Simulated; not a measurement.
# Rh, PBE: a self-consistent calculation at fixed positions

Program: an electronic-structure code (development build), plane waves with its own PAW datasets. The system is an isolated atom, molecule or cluster in a periodic box.

## Input

Lengths are in Å, energies in eV and positions fractional. Keys for the starting density, mixing and convergence are left out.

```yaml
crystal:
  lattice:
    - [7.68551, 0.0, 0.0]
    - [0.0, 7.82707, 0.0]
    - [0.0, 0.0, 8.238504]
  atoms:
    - { symbol: Rh, position: [0.14445, 0.134876, 0.628438] }
kpoints:
  mp_grid: { grid: [1, 1, 1], shift: [0.0, 0.0, 0.0] }
magnetization:
  spin_polarized: false
scf:
  occupations: { method: fermi_dirac }
  lower_state_search: "off"
hamiltonian:
  pseudopotentials: { kind: paw }
  xc: pbe
basis:
  ecutwfc: 420
```

## Result

- Free energy: -6396.9137 eV per cell, -6396.9137 eV per atom (its zero depends on the PAW datasets)
- Energy extrapolated to zero smearing: -6396.6980 eV per cell
- Valence electrons: 17
- k-points at the start of the run: 1
- Spin: not polarised

Electrons near each atom are the smooth valence density's integral over a sphere (radii in Å: Rh 1.40). The spheres may overlap, only waves up to 11 Å⁻¹ are summed, and the values aren't ionic charges.

| Atom | Electrons |
|---|---|
| Rh 1 | 15.77 |

Long-wave Fourier components of the smooth valence density, as its integral over the cell times exp(-iG·r), in electrons:

| h k l | d, Å | Re | Im |
|---|---|---|---|
| 0 0 1 | 8.239 | -11.0 | 11.5 |
| 0 1 0 | 7.827 | 10.4 | -11.8 |
| 1 0 0 | 7.686 | 9.67 | -12.4 |
| 0 1 1 | 5.675 | 1.23 | 14.7 |
| 0 1 -1 | 5.675 | -14.8 | 0.60 |
| 1 0 1 | 5.620 | 2.11 | 14.6 |
| 1 0 -1 | 5.620 | -14.7 | 1.48 |
| 1 1 0 | 5.484 | -2.68 | -14.4 |
| 1 -1 0 | 5.484 | 14.6 | -0.88 |
| 1 1 1 | 4.565 | 11.5 | 7.54 |
| 1 1 -1 | 4.565 | -8.03 | 11.2 |
| 1 -1 1 | 4.565 | -8.91 | 10.5 |
| 1 -1 -1 | 4.565 | -10.1 | -9.36 |
| 0 0 2 | 4.119 | -0.57 | -13.2 |

This state isn't known to be the ground state.
